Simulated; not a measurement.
# Lu2Co2S4, PBE: a self-consistent calculation at fixed positions

Program: an electronic-structure code (development build), plane waves with its own PAW datasets. The cell is a known structure type with other elements put in, then strained and with its atoms displaced. It was generated, and needn't be a real material.

## Input

Lengths are in Å, energies in eV and positions fractional. Keys for the starting density, mixing and convergence are left out.

```yaml
crystal:
  lattice:
    - [3.086767, 3.10628, -0.00714]
    - [3.0831, -3.102642, 0.000878]
    - [0.008692, 0.011041, -8.565473]
  atoms:
    - { symbol: Lu, position: [0.250473, 0.752137, 0.798135] }
    - { symbol: Lu, position: [0.74872, 0.257321, 0.201583] }
    - { symbol: Co, position: [0.265277, 0.746011, 0.407616] }
    - { symbol: Co, position: [0.749598, 0.240262, 0.590239] }
    - { symbol: S, position: [0.256436, 0.740078, 0.148957] }
    - { symbol: S, position: [0.74565, 0.245367, 0.848698] }
    - { symbol: S, position: [0.75206, 0.745166, 0.49863] }
    - { symbol: S, position: [0.244263, 0.241327, 0.492089] }
kpoints:
  mp_grid: { grid: [4, 4, 2], shift: [0.5, 0.5, 0.0] }
magnetization:
  spin_polarized: false
scf:
  occupations: { method: fermi_dirac, width: 0.0382 }
  lower_state_search: "off"
hamiltonian:
  pseudopotentials: { kind: paw }
  xc: pbe
basis:
  ecutwfc: 420
```

## Result

- Free energy: -43331.4702 eV per cell, -5416.4338 eV per atom (its zero depends on the PAW datasets)
- Energy extrapolated to zero smearing: -43331.4602 eV per cell
- Valence electrons: 108
- k-points at the start of the run: 16
- Spin: not polarised

Electrons near each atom are the smooth valence density's integral over a sphere (radii in Å: Lu 1.40, Co 1.39, S 1.32). The spheres may overlap, only waves up to 11 Å⁻¹ are summed, and the values aren't ionic charges.

| Atom | Electrons |
|---|---|
| Lu 1 | 22.52 |
| Lu 2 | 22.52 |
| Co 3 | 17.04 |
| Co 4 | 16.99 |
| S 5 | 5.34 |
| S 6 | 5.34 |
| S 7 | 5.46 |
| S 8 | 5.46 |

Long-wave Fourier components of the smooth valence density, as its integral over the cell times exp(-iG·r), in electrons:

| h k l | d, Å | Re | Im |
|---|---|---|---|
| 0 0 1 | 8.565 | -17.9 | -0.44 |
| 1 0 0 | 4.379 | -1.76 | 0.07 |
| 0 1 0 | 4.374 | -0.18 | 0.04 |
| 0 0 2 | 4.283 | -15.4 | 0.53 |
| 1 0 1 | 3.904 | 16.3 | 0.68 |
| 0 1 -1 | 3.896 | 15.0 | -1.95 |
| 0 1 1 | 3.895 | -16.5 | 2.14 |
| 1 0 -1 | 3.894 | -14.7 | -1.04 |
| 1 -1 0 | 3.104 | -60.4 | 1.30 |
| 1 1 0 | 3.085 | 60.3 | -1.13 |
| 1 0 2 | 3.067 | 37.7 | -0.70 |
| 0 1 -2 | 3.061 | 38.2 | -0.11 |
| 0 1 2 | 3.059 | -36.7 | -0.40 |
| 1 0 -2 | 3.057 | -38.0 | 1.31 |

This state isn't known to be the ground state.
